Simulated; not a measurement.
# H2O4Sb2Cd, r2SCAN: a self-consistent calculation at fixed positions

Program: an electronic-structure code (development build), plane waves with its own PAW datasets. The cell is a crystal's, with a point defect. It was generated, and needn't be a real material.

## Input

Lengths are in Å, energies in eV and positions fractional. Keys for the starting density, mixing and convergence are left out.

```yaml
crystal:
  lattice:
    - [5.725024, -0.00467, 0.017933]
    - [-0.004049, 4.971706, -0.011325]
    - [0.011148, -0.008121, 3.547584]
  atoms:
    - { symbol: H, position: [0.523851, 0.177292, 0.950631] }
    - { symbol: H, position: [0.990859, 0.791725, 0.471934] }
    - { symbol: O, position: [0.622345, 0.02989, 0.045807] }
    - { symbol: O, position: [0.111449, 0.955203, 0.508533] }
    - { symbol: O, position: [0.374917, 0.442087, 0.976959] }
    - { symbol: O, position: [0.898555, 0.509131, 0.488984] }
    - { symbol: Sb, position: [0.018567, 0.275436, 0.052307] }
    - { symbol: Sb, position: [0.509133, 0.762937, 0.513125] }
    - { symbol: Cd, position: [0.389238, 0.251947, 0.375511] }
kpoints:
  mp_grid: { grid: [3, 4, 5], shift: [0.0, 0.0, 0.0] }
magnetization:
  spin_polarized: false
scf:
  occupations: { method: fermi_dirac }
  lower_state_search: "off"
hamiltonian:
  pseudopotentials: { kind: paw }
  xc: r2scan
basis:
  ecutwfc: 500
```

## Result

- Free energy: -23560.6266 eV per cell, -2617.8474 eV per atom (its zero depends on the PAW datasets)
- Energy extrapolated to zero smearing: -23560.5933 eV per cell
- Valence electrons: 76
- k-points at the start of the run: 31
- Spin: not polarised

Electrons near each atom are the smooth valence density's integral over a sphere (radii in Å: H 0.66, O 0.95, Sb 1.40, Cd 1.40). The spheres may overlap, only waves up to 11 Å⁻¹ are summed, and the values aren't ionic charges.

| Atom | Electrons |
|---|---|
| H 1 | 1.11 |
| H 2 | 0.86 |
| O 3 | 5.92 |
| O 4 | 5.80 |
| O 5 | 5.96 |
| O 6 | 5.67 |
| Sb 7 | 13.19 |
| Sb 8 | 13.09 |
| Cd 9 | 20.21 |

Long-wave Fourier components of the smooth valence density, as its integral over the cell times exp(-iG·r), in electrons:

| h k l | d, Å | Re | Im |
|---|---|---|---|
| 1 0 0 | 5.725 | -12.7 | -12.2 |
| 0 1 0 | 4.972 | -0.54 | -17.9 |
| 1 -1 0 | 3.757 | 8.39 | 5.23 |
| 1 1 0 | 3.751 | -14.3 | -3.23 |
| 0 0 1 | 3.547 | -11.4 | -13.4 |
| 1 0 1 | 3.024 | 5.44 | 8.68 |
| 1 0 -1 | 3.007 | 15.0 | 0.87 |
| 0 1 -1 | 2.894 | 11.0 | -11.4 |
| 0 1 1 | 2.881 | -13.9 | -12.5 |
| 2 0 0 | 2.862 | 22.2 | 9.68 |
| 1 -1 1 | 2.589 | -8.96 | 12.1 |
| 1 1 1 | 2.578 | 8.43 | 11.8 |
| 1 1 -1 | 2.576 | -1.68 | -2.54 |
| 1 -1 -1 | 2.570 | -0.53 | 19.5 |

This state isn't known to be the ground state.
